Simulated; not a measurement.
# LiSi3Pd, LDA +U: a self-consistent calculation at fixed positions

Program: an electronic-structure code (development build), plane waves with its own PAW datasets. The cell is strained, with displaced atoms. It was generated, and needn't be a real material.

## Input

Lengths are in Å, energies in eV and positions fractional. Keys for the starting density, mixing and convergence are left out.

```yaml
crystal:
  lattice:
    - [0.110786, 3.968141, 0.050434]
    - [3.968883, 0.110786, 0.03694]
    - [1.992875, 1.97535, -5.027609]
  atoms:
    - { symbol: Li, position: [0.570692, 0.677094, 0.762729] }
    - { symbol: Si, position: [0.750749, 0.231678, 0.500495] }
    - { symbol: Si, position: [0.280042, 0.827072, 0.448245] }
    - { symbol: Pd, position: [0.082577, 0.903158, 0.000131] }
    - { symbol: Si, position: [0.356748, 0.344449, 0.258749] }
kpoints:
  mp_grid: { grid: [5, 5, 4], shift: [0.5, 0.5, 0.0] }
magnetization:
  spin_polarized: false
scf:
  occupations: { method: fermi_dirac }
  lower_state_search: "off"
hamiltonian:
  pseudopotentials: { kind: paw }
  xc: lda
  hubbard:
    projectors: all-electron-ortho-atomic
    sites: [{ species: Pd, l: d, u_eff: 2.52 }]
basis:
  ecutwfc: 420
```

## Result

- Free energy: -8868.1454 eV per cell, -1773.6291 eV per atom (its zero depends on the PAW datasets)
- Energy extrapolated to zero smearing: -8868.1048 eV per cell
- Valence electrons: 33
- k-points at the start of the run: 51
- Spin: not polarised

Electrons near each atom are the smooth valence density's integral over a sphere (radii in Å: Li 1.40, Si 1.40, Pd 1.40). The spheres may overlap, only waves up to 11 Å⁻¹ are summed, and the values aren't ionic charges.

| Atom | Electrons |
|---|---|
| Li 1 | 3.43 |
| Si 2 | 3.44 |
| Si 3 | 3.71 |
| Pd 4 | 17.16 |
| Si 5 | 3.96 |

Eigenvalues of the Hubbard occupation matrices (for one spin):

- Pd 4 4d: 0.91 0.94 0.96 0.96 0.97

Long-wave Fourier components of the smooth valence density, as its integral over the cell times exp(-iG·r), in electrons:

| h k l | d, Å | Re | Im |
|---|---|---|---|
| 0 0 1 | 5.069 | 10.4 | -0.95 |
| 1 0 0 | 3.722 | 8.36 | -7.21 |
| 0 1 0 | 3.714 | 10.2 | 8.00 |
| 0 1 1 | 3.670 | 7.13 | 7.94 |
| 1 0 1 | 3.660 | 9.03 | -7.37 |
| 1 1 1 | 2.884 | 12.2 | 1.40 |
| 1 -1 0 | 2.728 | 5.21 | -8.89 |
| 1 0 -1 | 2.603 | 10.5 | -3.89 |
| 0 1 -1 | 2.594 | 9.95 | 6.78 |
| 0 1 2 | 2.550 | 9.26 | 4.62 |
| 1 0 2 | 2.541 | 10.9 | -5.56 |
| 1 1 0 | 2.540 | 10.7 | -0.59 |
| 0 0 2 | 2.535 | 8.81 | 0.81 |
| 1 1 2 | 2.474 | 11.1 | 1.99 |

This state isn't known to be the ground state.
